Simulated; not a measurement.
# BrCl6Rb2, r2SCAN: a self-consistent calculation at fixed positions

Program: an electronic-structure code (development build), plane waves with its own PAW datasets. The cell is a known structure type with other elements put in, at an estimated volume. It was generated, and needn't be a real material.

## Input

Lengths are in Å, energies in eV and positions fractional. Keys for the starting density, mixing and convergence are left out.

```yaml
crystal:
  lattice:
    - [0.0, 5.039594, 5.039594]
    - [5.039594, 0.0, 5.039594]
    - [5.039594, 5.039594, 0.0]
  atoms:
    - { symbol: Br, position: [0.0, 0.0, 0.0] }
    - { symbol: Cl, position: [0.7601, 0.2399, 0.2399] }
    - { symbol: Cl, position: [0.2399, 0.7601, 0.2399] }
    - { symbol: Cl, position: [0.2399, 0.7601, 0.7601] }
    - { symbol: Cl, position: [0.7601, 0.2399, 0.7601] }
    - { symbol: Cl, position: [0.2399, 0.2399, 0.7601] }
    - { symbol: Cl, position: [0.7601, 0.7601, 0.2399] }
    - { symbol: Rb, position: [0.25, 0.25, 0.25] }
    - { symbol: Rb, position: [0.75, 0.75, 0.75] }
kpoints:
  mp_grid: { grid: [3, 3, 3], shift: [0.0, 0.0, 0.0] }
magnetization:
  spin_polarized: false
scf:
  occupations: { method: fermi_dirac, width: 0.0266 }
  lower_state_search: "off"
hamiltonian:
  pseudopotentials: { kind: paw }
  xc: r2scan
basis:
  ecutwfc: 500
```

## Result

- Free energy: -15857.8919 eV per cell, -1761.9880 eV per atom (its zero depends on the PAW datasets)
- Energy extrapolated to zero smearing: -15857.8832 eV per cell
- Valence electrons: 67
- k-points at the start of the run: 4
- Spin: not polarised

Electrons near each atom are the smooth valence density's integral over a sphere (radii in Å: Br 1.40, Cl 1.28, Rb 1.40). The spheres may overlap, only waves up to 11 Å⁻¹ are summed, and the values aren't ionic charges.

| Atom | Electrons |
|---|---|
| Br 1 | 6.07 |
| Cl 2 | 6.16 |
| Cl 3 | 6.16 |
| Cl 4 | 6.16 |
| Cl 5 | 6.16 |
| Cl 6 | 6.16 |
| Cl 7 | 6.16 |
| Rb 8 | 7.44 |
| Rb 9 | 7.44 |

Long-wave Fourier components of the smooth valence density, as its integral over the cell times exp(-iG·r), in electrons:

| h k l | d, Å | Re | Im |
|---|---|---|---|
| 0 0 1 | 5.819 | 7.43 | 0.00 |
| 0 1 0 | 5.819 | 7.43 | 0.00 |
| 1 0 0 | 5.819 | 7.43 | 0.00 |
| 1 1 1 | 5.819 | 7.43 | 0.00 |
| 0 1 1 | 5.040 | 2.85 | 0.00 |
| 1 0 1 | 5.040 | 2.85 | 0.00 |
| 1 1 0 | 5.040 | 2.85 | 0.00 |
| 0 1 -1 | 3.563 | 4.89 | 0.00 |
| 1 0 -1 | 3.563 | 4.89 | 0.00 |
| 1 1 2 | 3.563 | 4.89 | 0.00 |
| 1 2 1 | 3.563 | 4.89 | 0.00 |
| 1 -1 0 | 3.563 | 4.89 | 0.00 |
| 2 1 1 | 3.563 | 4.89 | 0.00 |
| 0 1 2 | 3.039 | 2.19 | 0.00 |

This state isn't known to be the ground state.
